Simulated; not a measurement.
# Zn2Sc, r2SCAN: a self-consistent calculation at fixed positions

Program: an electronic-structure code (development build), plane waves with its own PAW datasets. The cell is a crystal's, with a point defect. It was generated, and needn't be a real material.

## Input

Lengths are in Å, energies in eV and positions fractional. Keys for the starting density, mixing and convergence are left out.

```yaml
crystal:
  lattice:
    - [3.300495, 0.005771, -3.328556]
    - [-0.037803, 3.269018, -0.043574]
    - [3.29304, -0.081377, 3.321101]
  atoms:
    - { symbol: Zn, position: [0.017289, 0.498236, 0.468615] }
    - { symbol: Zn, position: [0.49538, 0.519774, 0.982669] }
    - { symbol: Sc, position: [0.522397, 0.957675, 0.554824] }
kpoints:
  mp_grid: { grid: [4, 6, 4], shift: [0.0, 0.5, 0.5] }
magnetization:
  spin_polarized: false
scf:
  occupations: { method: methfessel_paxton, width: 0.0653 }
  lower_state_search: "off"
hamiltonian:
  pseudopotentials: { kind: paw }
  xc: r2scan
basis:
  ecutwfc: 500
```

## Result

- Free energy: -8791.0305 eV per cell, -2930.3435 eV per atom (its zero depends on the PAW datasets)
- Energy extrapolated to zero smearing: -8791.0307 eV per cell
- Valence electrons: 35
- k-points at the start of the run: 48
- Spin: not polarised

Electrons near each atom are the smooth valence density's integral over a sphere (radii in Å: Zn 1.40, Sc 1.40). The spheres may overlap, only waves up to 11 Å⁻¹ are summed, and the values aren't ionic charges.

| Atom | Electrons |
|---|---|
| Zn 1 | 11.08 |
| Zn 2 | 11.17 |
| Sc 3 | 9.51 |

Long-wave Fourier components of the smooth valence density, as its integral over the cell times exp(-iG·r), in electrons:

| h k l | d, Å | Re | Im |
|---|---|---|---|
| 1 0 0 | 4.687 | -8.41 | -0.22 |
| 0 0 1 | 4.675 | -7.77 | 1.98 |
| 1 0 -1 | 3.324 | -10.6 | 4.80 |
| 1 0 1 | 3.296 | -11.5 | -5.20 |
| 0 1 0 | 3.268 | -11.3 | 2.76 |
| 0 1 -1 | 2.723 | -4.47 | -2.82 |
| 1 1 0 | 2.683 | -5.47 | -0.71 |
| 1 -1 0 | 2.678 | -5.10 | 4.34 |
| 0 1 1 | 2.635 | -5.56 | 2.08 |
| 1 1 -1 | 2.362 | 18.4 | -1.36 |
| 1 -1 1 | 2.348 | 17.7 | -0.92 |
| 2 0 0 | 2.344 | 19.1 | -2.51 |
| 0 0 2 | 2.337 | 17.5 | 1.17 |
| 1 -1 -1 | 2.300 | 18.7 | -2.20 |

This state isn't known to be the ground state.
